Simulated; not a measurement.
# Os2Sb4Bi, PBE: a self-consistent calculation at fixed positions

Program: an electronic-structure code (development build), plane waves with its own PAW datasets. The cell is a crystal's, with a point defect. It was generated, and needn't be a real material.

## Input

Lengths are in Å, energies in eV and positions fractional. Keys for the starting density, mixing and convergence are left out.

```yaml
crystal:
  lattice:
    - [6.403099, 0.190876, 0.103673]
    - [0.215241, 7.057243, -0.068541]
    - [0.055945, -0.0328, 3.558994]
  atoms:
    - { symbol: Os, position: [0.989998, 0.003537, 0.993715] }
    - { symbol: Os, position: [0.495117, 0.507426, 0.510282] }
    - { symbol: Sb, position: [0.18246, 0.364415, 0.006518] }
    - { symbol: Sb, position: [0.814032, 0.638089, 0.008321] }
    - { symbol: Sb, position: [0.691631, 0.145022, 0.505851] }
    - { symbol: Sb, position: [0.315592, 0.858988, 0.500809] }
    - { symbol: Bi, position: [0.457473, 0.017949, 0.972076] }
kpoints:
  mp_grid: { grid: [3, 3, 5], shift: [0.0, 0.5, 0.0] }
magnetization:
  spin_polarized: false
scf:
  occupations: { method: cold, width: 0.102 }
  lower_state_search: "off"
hamiltonian:
  pseudopotentials: { kind: paw }
  xc: pbe
basis:
  ecutwfc: 420
```

## Result

- Free energy: -61091.1845 eV per cell, -8727.3121 eV per atom (its zero depends on the PAW datasets)
- Energy extrapolated to zero smearing: -61091.1817 eV per cell
- Valence electrons: 107
- k-points at the start of the run: 23
- Spin: not polarised

Electrons near each atom are the smooth valence density's integral over a sphere (radii in Å: Os 1.40, Sb 1.40, Bi 1.40). The spheres may overlap, only waves up to 11 Å⁻¹ are summed, and the values aren't ionic charges.

| Atom | Electrons |
|---|---|
| Os 1 | 14.70 |
| Os 2 | 14.60 |
| Sb 3 | 13.05 |
| Sb 4 | 13.01 |
| Sb 5 | 13.51 |
| Sb 6 | 13.86 |
| Bi 7 | 13.85 |

Long-wave Fourier components of the smooth valence density, as its integral over the cell times exp(-iG·r), in electrons:

| h k l | d, Å | Re | Im |
|---|---|---|---|
| 0 1 0 | 7.047 | 12.2 | -1.19 |
| 1 0 0 | 6.392 | -11.7 | -2.54 |
| 1 1 0 | 4.884 | 3.27 | -1.90 |
| 1 -1 0 | 4.597 | 2.28 | -1.65 |
| 0 0 1 | 3.557 | 9.11 | 2.21 |
| 0 2 0 | 3.523 | 22.4 | -3.35 |
| 0 1 -1 | 3.202 | 3.38 | -3.43 |
| 2 0 0 | 3.196 | 0.70 | 6.46 |
| 1 2 0 | 3.168 | 25.5 | -0.50 |
| 1 0 1 | 3.152 | 25.8 | -3.44 |
| 0 1 1 | 3.150 | 4.15 | 0.62 |
| 1 0 -1 | 3.066 | 24.8 | 0.78 |
| 1 -2 0 | 3.009 | -38.4 | -4.36 |
| 2 1 0 | 2.979 | -12.4 | 5.01 |

This state isn't known to be the ground state.
